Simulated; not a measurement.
# H8Na2Ga2, PBE: a self-consistent calculation at fixed positions

Program: an electronic-structure code (development build), plane waves with its own PAW datasets. The cell is strained, with displaced atoms. It was generated, and needn't be a real material.

## Input

Lengths are in Å, energies in eV and positions fractional. Keys for the starting density, mixing and convergence are left out.

```yaml
crystal:
  lattice:
    - [3.576895, 3.127082, -0.030719]
    - [3.561432, -3.110263, 0.01433]
    - [0.01644, 0.049152, -6.913985]
  atoms:
    - { symbol: H, position: [0.159793, 0.187284, 0.761875] }
    - { symbol: H, position: [0.831782, 0.800444, 0.231506] }
    - { symbol: H, position: [0.22587, 0.19572, 0.267119] }
    - { symbol: H, position: [0.818098, 0.785981, 0.745125] }
    - { symbol: H, position: [0.690055, 0.32329, 0.575022] }
    - { symbol: H, position: [0.26477, 0.676123, 0.087005] }
    - { symbol: H, position: [0.322777, 0.658238, 0.429985] }
    - { symbol: H, position: [0.663995, 0.313354, 0.929789] }
    - { symbol: Na, position: [0.341952, 0.673087, 0.727221] }
    - { symbol: Na, position: [0.690937, 0.330006, 0.224808] }
    - { symbol: Ga, position: [0.851824, 0.16814, 0.762457] }
    - { symbol: Ga, position: [0.188235, 0.824667, 0.249435] }
kpoints:
  mp_grid: { grid: [4, 4, 3], shift: [0.0, 0.0, 0.0] }
magnetization:
  spin_polarized: false
scf:
  occupations: { method: fermi_dirac }
  lower_state_search: "off"
hamiltonian:
  pseudopotentials: { kind: paw }
  xc: pbe
basis:
  ecutwfc: 420
```

## Result

- Free energy: -10665.7120 eV per cell, -888.8093 eV per atom (its zero depends on the PAW datasets)
- Energy extrapolated to zero smearing: -10665.7120 eV per cell
- Valence electrons: 52
- k-points at the start of the run: 26
- Spin: not polarised

Electrons near each atom are the smooth valence density's integral over a sphere (radii in Å: H 0.66, Na 1.40, Ga 1.40). The spheres may overlap, only waves up to 11 Å⁻¹ are summed, and the values aren't ionic charges.

| Atom | Electrons |
|---|---|
| H 1 | 0.73 |
| H 2 | 0.65 |
| H 3 | 0.62 |
| H 4 | 0.62 |
| H 5 | 0.67 |
| H 6 | 0.83 |
| H 7 | 0.70 |
| H 8 | 0.72 |
| Na 9 | 8.23 |
| Na 10 | 8.24 |
| Ga 11 | 12.54 |
| Ga 12 | 12.63 |

Long-wave Fourier components of the smooth valence density, as the integral over the cell of the density times exp(-iG·r), in electrons:

| h k l | d, Å | Re | Im |
|---|---|---|---|
| 0 0 1 | 6.913 | 1.08 | -0.09 |
| 1 0 0 | 4.708 | 3.88 | -0.70 |
| 0 1 0 | 4.686 | 2.59 | 0.31 |
| 1 0 1 | 3.917 | -5.74 | 3.59 |
| 0 1 -1 | 3.893 | -6.22 | -3.06 |
| 1 0 -1 | 3.866 | 7.39 | 1.53 |
| 0 1 1 | 3.865 | 7.17 | -1.96 |
| 1 1 0 | 3.569 | 34.5 | -3.11 |
| 0 0 2 | 3.457 | -33.9 | -2.80 |
| 1 1 1 | 3.177 | 1.50 | 0.30 |
| 1 1 -1 | 3.166 | 0.10 | 0.12 |
| 1 -1 0 | 3.118 | -16.4 | 1.74 |
| 1 -1 1 | 2.858 | -25.2 | 2.02 |
| 1 -1 -1 | 2.828 | 23.8 | -4.56 |

This state isn't known to be the ground state.
